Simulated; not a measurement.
# Ru, PBEsol: a self-consistent calculation at fixed positions

Program: an electronic-structure code (development build), plane waves with its own PAW datasets. The system is an isolated atom, molecule or cluster in a periodic box.

## Input

Lengths are in Å, energies in eV and positions fractional. Keys for the starting density, mixing and convergence are left out.

```yaml
crystal:
  lattice:
    - [10.937991, 0.0, 0.0]
    - [0.0, 8.888272, 0.0]
    - [0.0, 0.0, 8.670142]
  atoms:
    - { symbol: Ru, position: [0.710676, 0.641595, 0.545377] }
kpoints:
  mp_grid: { grid: [1, 1, 1], shift: [0.0, 0.0, 0.0] }
magnetization:
  spin_polarized: false
scf:
  occupations: { method: fermi_dirac }
  lower_state_search: "off"
hamiltonian:
  pseudopotentials: { kind: paw }
  xc: pbesol
basis:
  ecutwfc: 420
```

## Result

- Free energy: -5807.3379 eV per cell, -5807.3379 eV per atom (its zero depends on the PAW datasets)
- Energy extrapolated to zero smearing: -5807.0070 eV per cell
- Valence electrons: 16
- k-points at the start of the run: 1
- Spin: not polarised

Electrons near each atom are the smooth valence density's integral over a sphere (radii in Å: Ru 1.40). The spheres may overlap, only waves up to 11 Å⁻¹ are summed, and the values aren't ionic charges.

| Atom | Electrons |
|---|---|
| Ru 1 | 14.58 |

Long-wave Fourier components of the smooth valence density, as its integral over the cell times exp(-iG·r), in electrons:

| h k l | d, Å | Re | Im |
|---|---|---|---|
| 1 0 0 | 10.938 | -3.74 | 14.8 |
| 0 1 0 | 8.888 | -9.43 | 11.6 |
| 0 0 1 | 8.670 | -14.3 | 4.20 |
| 1 1 0 | 6.898 | -8.60 | -11.5 |
| 1 -1 0 | 6.898 | 13.0 | -6.04 |
| 1 0 1 | 6.795 | -0.54 | -14.3 |
| 1 0 -1 | 6.795 | 7.26 | -12.3 |
| 0 1 1 | 6.206 | 5.40 | -12.9 |
| 0 1 -1 | 6.206 | 11.5 | -7.96 |
| 2 0 0 | 5.469 | -11.9 | -6.42 |
| 1 1 1 | 5.398 | 10.8 | 8.08 |
| 1 1 -1 | 5.398 | 4.71 | 12.6 |
| 1 -1 1 | 5.398 | -10.1 | 8.87 |
| 1 -1 -1 | 5.398 | -13.3 | 2.00 |

This state isn't known to be the ground state.
